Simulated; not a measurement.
# F6CsBr, a composed functional: a self-consistent calculation at fixed positions

Program: an electronic-structure code (development build), plane waves with its own PAW datasets. The cell is a slab in vacuum. It was generated, and needn't be a real material.

## Input

Lengths are in Å, energies in eV and positions fractional. Keys for the starting density, mixing and convergence are left out.

```yaml
crystal:
  lattice:
    - [5.29096, 0.0, 0.0]
    - [-0.764084, -5.271404, 0.0]
    - [0.0, 0.0, 21.6297544]
  atoms:
    - { symbol: F, position: [0.709378, 0.818017, 0.44012148] }
    - { symbol: F, position: [0.706462, 0.027007, 0.58332232] }
    - { symbol: F, position: [0.023582, 0.668474, 0.60702282] }
    - { symbol: F, position: [0.326588, 0.191378, 0.39297719] }
    - { symbol: F, position: [0.128625, 0.889128, 0.47930787] }
    - { symbol: F, position: [0.872405, 0.219786, 0.45352956] }
    - { symbol: Cs, position: [0.443293, 0.478033, 0.53859327] }
    - { symbol: Br, position: [0.934722, 0.98329, 0.41990377] }
kpoints:
  mp_grid: { grid: [4, 4, 1], shift: [0.5, 0.0, 0.0] }
magnetization:
  spin_polarized: false
scf:
  occupations: { method: fermi_dirac }
  lower_state_search: "off"
hamiltonian:
  pseudopotentials: { kind: paw }
  xc:
    exchange: { pbe: { weight: 1.0, kappa: 1.114, mu: 0.1814 } }
    correlation: lyp
efield:
  axis: 3
  dipole_correction: true
basis:
  ecutwfc: 420
```

## Result

- Free energy: -13223.1620 eV per cell, -1652.8953 eV per atom (its zero depends on the PAW datasets)
- Energy extrapolated to zero smearing: -13222.9756 eV per cell
- Valence electrons: 58
- k-points at the start of the run: 8
- Spin: not polarised

Electrons near each atom are the smooth valence density's integral over a sphere (radii in Å: F 0.96, Cs 1.40, Br 1.40). The spheres may overlap, only waves up to 11 Å⁻¹ are summed, and the values aren't ionic charges.

| Atom | Electrons |
|---|---|
| F 1 | 7.01 |
| F 2 | 6.47 |
| F 3 | 6.43 |
| F 4 | 6.59 |
| F 5 | 6.70 |
| F 6 | 6.88 |
| Cs 7 | 6.66 |
| Br 8 | 9.99 |

Long-wave Fourier components of the smooth valence density, as its integral over the cell times exp(-iG·r), in electrons:

| h k l | d, Å | Re | Im |
|---|---|---|---|
| 0 0 1 | 21.630 | -51.4 | -3.00 |
| 0 0 2 | 10.815 | 34.2 | 5.61 |
| 0 0 3 | 7.210 | -12.9 | -7.61 |
| 0 0 4 | 5.407 | -5.32 | 9.00 |
| 0 1 0 | 5.271 | 13.3 | 1.70 |
| 1 0 0 | 5.236 | 7.57 | 5.24 |
| 0 1 1 | 5.122 | -17.5 | -7.53 |
| 0 1 -1 | 5.122 | -6.21 | 4.00 |
| 1 0 1 | 5.089 | -8.56 | -4.58 |
| 1 0 -1 | 5.089 | -4.60 | -5.68 |
| 0 1 2 | 4.739 | 16.2 | 11.6 |
| 0 1 -2 | 4.739 | -0.26 | -7.75 |
| 1 0 2 | 4.713 | 6.52 | 4.94 |
| 1 0 -2 | 4.713 | 1.63 | 4.07 |

This state isn't known to be the ground state.
